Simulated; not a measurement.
# In2Br2, a composed functional: a self-consistent calculation at fixed positions

Program: an electronic-structure code (development build), plane waves with its own PAW datasets. The cell is a crystal's, with a point defect. It was generated, and needn't be a real material.

## Input

Lengths are in Å, energies in eV and positions fractional. Keys for the starting density, mixing and convergence are left out.

```yaml
crystal:
  lattice:
    - [4.470543, -0.004663, 0.006772]
    - [2.241748, -6.195965, 0.006265]
    - [-0.007182, 0.002198, -4.729617]
  atoms:
    - { symbol: In, position: [0.410708, 0.221933, 0.715159] }
    - { symbol: Br, position: [0.631819, 0.738891, 0.226636] }
    - { symbol: In, position: [0.140859, 0.694928, 0.732082] }
    - { symbol: Br, position: [0.854852, 0.32482, 0.261873] }
kpoints:
  mp_grid: { grid: [3, 2, 3], shift: [0, 0, 0] }
magnetization:
  spin_polarized: false
scf:
  occupations: { method: fermi_dirac }
hamiltonian:
  pseudopotentials: { kind: paw }
  xc:
    exchange: pbe
    correlation: pbe
    exx: [{ coeff: 0.153, omega: 1.043 }, { coeff: 0.115 }]
basis:
  ecutwfc: 420
```

## Result

The hybrid ran on the mesh above. Its free energy and density were then corrected to a 4×3×4 mesh, by adding the change that a PBE run showed between the two meshes.

- Free energy: -16768.4089 eV per cell, -4192.1022 eV per atom (its zero depends on the PAW datasets)
- Valence electrons: 40
- k-points at the start of the run: 10
- Spin: not polarised

Electrons near each atom are the smooth valence density's integral over a sphere (radii in Å: In 1.40, Br 1.40). The spheres may overlap, only waves up to 11 Å⁻¹ are summed, and the values aren't ionic charges.

| Atom | Electrons |
|---|---|
| In 1 | 11.24 |
| Br 2 | 6.09 |
| In 3 | 11.23 |
| Br 4 | 6.10 |

Long-wave Fourier components of the smooth valence density, as the integral over the cell of the density times exp(-iG·r), in electrons:

| h k l | d, Å | Re | Im |
|---|---|---|---|
| 0 1 0 | 6.194 | -4.71 | 0.07 |
| 0 0 1 | 4.730 | -2.94 | 9.83 |
| 1 1 0 | 4.208 | -2.70 | 7.80 |
| 1 0 0 | 4.202 | -2.33 | -5.50 |
| 0 1 -1 | 3.761 | -0.51 | 1.33 |
| 0 1 1 | 3.757 | 0.74 | 2.31 |
| 1 1 -1 | 3.149 | 17.7 | -1.74 |
| 1 0 -1 | 3.145 | -14.5 | 3.14 |
| 1 1 1 | 3.139 | -17.1 | -2.50 |
| 1 0 1 | 3.138 | 15.2 | 0.33 |
| 0 2 0 | 3.097 | -17.9 | -5.52 |
| 1 2 0 | 3.036 | -3.51 | 5.60 |
| 1 -1 0 | 3.030 | -4.90 | -7.08 |
| 0 2 -1 | 2.592 | -6.06 | 8.58 |

This state isn't known to be the ground state.
